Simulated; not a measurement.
# Re2Co2AlC, PBE: a self-consistent calculation at fixed positions

Program: an electronic-structure code (development build), plane waves with its own PAW datasets. The cell is a known structure type with other elements put in, at an estimated volume. It was generated, and needn't be a real material.

## Input

Lengths are in Å, energies in eV and positions fractional. Keys for the starting density, mixing and convergence are left out.

```yaml
crystal:
  lattice:
    - [-1.809818, 2.687426, 3.865118]
    - [3.619636, 0.0, 0.0]
    - [1.809818, 2.687426, -3.865118]
  atoms:
    - { symbol: Re, position: [0.19023, 0.69023, 0.80977] }
    - { symbol: Re, position: [0.80977, 0.30977, 0.19023] }
    - { symbol: Co, position: [0.292, 0.0, 0.292] }
    - { symbol: Co, position: [0.708, 0.0, 0.708] }
    - { symbol: Al, position: [0.5, 0.5, 0.5] }
    - { symbol: C, position: [0.0, 0.0, 0.0] }
kpoints:
  mp_grid: { grid: [4, 6, 4], shift: [0.0, 0.0, 0.0] }
magnetization:
  spin_polarized: false
scf:
  occupations: { method: methfessel_paxton, width: 0.016 }
  lower_state_search: "off"
hamiltonian:
  pseudopotentials: { kind: paw }
  xc: pbe
basis:
  ecutwfc: 420
```

## Result

- Free energy: -32771.6554 eV per cell, -5461.9426 eV per atom (its zero depends on the PAW datasets)
- Energy extrapolated to zero smearing: -32771.6554 eV per cell
- Valence electrons: 71
- k-points at the start of the run: 34
- Spin: not polarised

Electrons near each atom are the smooth valence density's integral over a sphere (radii in Å: Re 1.40, Co 1.39, Al 1.40, C 1.06). The spheres may overlap, only waves up to 11 Å⁻¹ are summed, and the values aren't ionic charges.

| Atom | Electrons |
|---|---|
| Re 1 | 13.36 |
| Re 2 | 13.36 |
| Co 3 | 18.32 |
| Co 4 | 18.32 |
| Al 5 | 3.32 |
| C 6 | 4.83 |

Long-wave Fourier components of the smooth valence density, as its integral over the cell times exp(-iG·r), in electrons:

| h k l | d, Å | Re | Im |
|---|---|---|---|
| 0 0 1 | 4.413 | 2.06 | 0.00 |
| 1 0 0 | 4.413 | 2.06 | 0.00 |
| 1 0 -1 | 3.865 | 17.2 | 0.00 |
| 0 1 0 | 3.278 | 21.6 | 0.00 |
| 1 -1 -1 | 3.278 | 21.6 | 0.00 |
| 0 1 1 | 3.002 | -20.1 | 0.00 |
| 1 -1 0 | 3.002 | -20.1 | 0.00 |
| 1 0 1 | 2.687 | -4.01 | 0.00 |
| 0 1 -1 | 2.371 | 4.86 | 0.00 |
| 1 1 0 | 2.371 | 4.86 | 0.00 |
| 1 -1 -2 | 2.371 | 4.86 | 0.00 |
| 2 -1 -1 | 2.371 | 4.86 | 0.00 |
| 1 0 -2 | 2.324 | -14.6 | 0.00 |
| 2 0 -1 | 2.324 | -14.6 | 0.00 |

This state isn't known to be the ground state.
